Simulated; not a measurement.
# Ba2Te4Pt8, r2SCAN: a self-consistent calculation at fixed positions

Program: an electronic-structure code (development build), plane waves with its own PAW datasets. The cell is a known structure type with other elements put in, at an estimated volume. It was generated, and needn't be a real material.

## Input

Lengths are in Å, energies in eV and positions fractional. Keys for the starting density, mixing and convergence are left out.

```yaml
crystal:
  lattice:
    - [0.0, 7.408647, 0.0]
    - [7.408647, 0.0, 0.0]
    - [3.704323, 3.704323, -5.905877]
  atoms:
    - { symbol: Ba, position: [0.375, 0.125, 0.75] }
    - { symbol: Ba, position: [0.625, 0.875, 0.25] }
    - { symbol: Te, position: [0.5, 0.5, 0.0] }
    - { symbol: Te, position: [0.0, 0.5, 0.5] }
    - { symbol: Te, position: [0.0, 0.5, 0.0] }
    - { symbol: Te, position: [0.0, 0.0, 0.5] }
    - { symbol: Pt, position: [0.3447, 0.4758, 0.3436] }
    - { symbol: Pt, position: [0.9758, 0.3117, 0.8436] }
    - { symbol: Pt, position: [0.8117, 0.1806, 0.3436] }
    - { symbol: Pt, position: [0.6806, 0.8447, 0.8436] }
    - { symbol: Pt, position: [0.6553, 0.5242, 0.6564] }
    - { symbol: Pt, position: [0.0242, 0.6883, 0.1564] }
    - { symbol: Pt, position: [0.1883, 0.8194, 0.6564] }
    - { symbol: Pt, position: [0.3194, 0.1553, 0.1564] }
kpoints:
  mp_grid: { grid: [3, 3, 3], shift: [0.0, 0.0, 0.0] }
magnetization:
  spin_polarized: false
scf:
  occupations: { method: fermi_dirac }
  lower_state_search: "off"
hamiltonian:
  pseudopotentials: { kind: paw }
  xc: r2scan
basis:
  ecutwfc: 500
```

## Result

- Free energy: -140192.9706 eV per cell, -10013.7836 eV per atom (its zero depends on the PAW datasets)
- Energy extrapolated to zero smearing: -140192.8340 eV per cell
- Valence electrons: 228
- k-points at the start of the run: 6
- Spin: not polarised

Electrons near each atom are the smooth valence density's integral over a sphere (radii in Å: Ba 1.40, Te 1.40, Pt 1.40). The spheres may overlap, only waves up to 11 Å⁻¹ are summed, and the values aren't ionic charges.

| Atom | Electrons |
|---|---|
| Ba 1 | 7.44 |
| Ba 2 | 7.44 |
| Te 3 | 15.04 |
| Te 4 | 15.04 |
| Te 5 | 15.04 |
| Te 6 | 15.04 |
| Pt 7 | 17.41 |
| Pt 8 | 17.41 |
| Pt 9 | 17.41 |
| Pt 10 | 17.41 |
| Pt 11 | 17.41 |
| Pt 12 | 17.41 |
| Pt 13 | 17.41 |
| Pt 14 | 17.41 |

Long-wave Fourier components of the smooth valence density, as its integral over the cell times exp(-iG·r), in electrons:

| h k l | d, Å | Re | Im |
|---|---|---|---|
| 0 1 0 | 6.276 | -29.2 | 0.00 |
| 0 1 1 | 6.276 | -29.2 | 0.00 |
| 1 0 0 | 6.276 | 29.2 | 0.00 |
| 1 0 1 | 6.276 | -29.2 | 0.00 |
| 1 1 0 | 3.919 | -4.71 | 0.00 |
| 1 1 2 | 3.919 | 4.71 | 0.00 |
| 1 -1 1 | 3.919 | 4.71 | 0.00 |
| 1 -1 -1 | 3.919 | -4.71 | 0.00 |
| 0 2 1 | 3.704 | -55.3 | 0.00 |
| 2 0 1 | 3.704 | 55.3 | 0.00 |
| 0 1 2 | 3.477 | 2.82 | 0.00 |
| 0 1 -1 | 3.477 | 2.82 | 0.00 |
| 1 0 2 | 3.477 | -2.82 | 0.00 |
| 1 0 -1 | 3.477 | 2.82 | 0.00 |

This state isn't known to be the ground state.
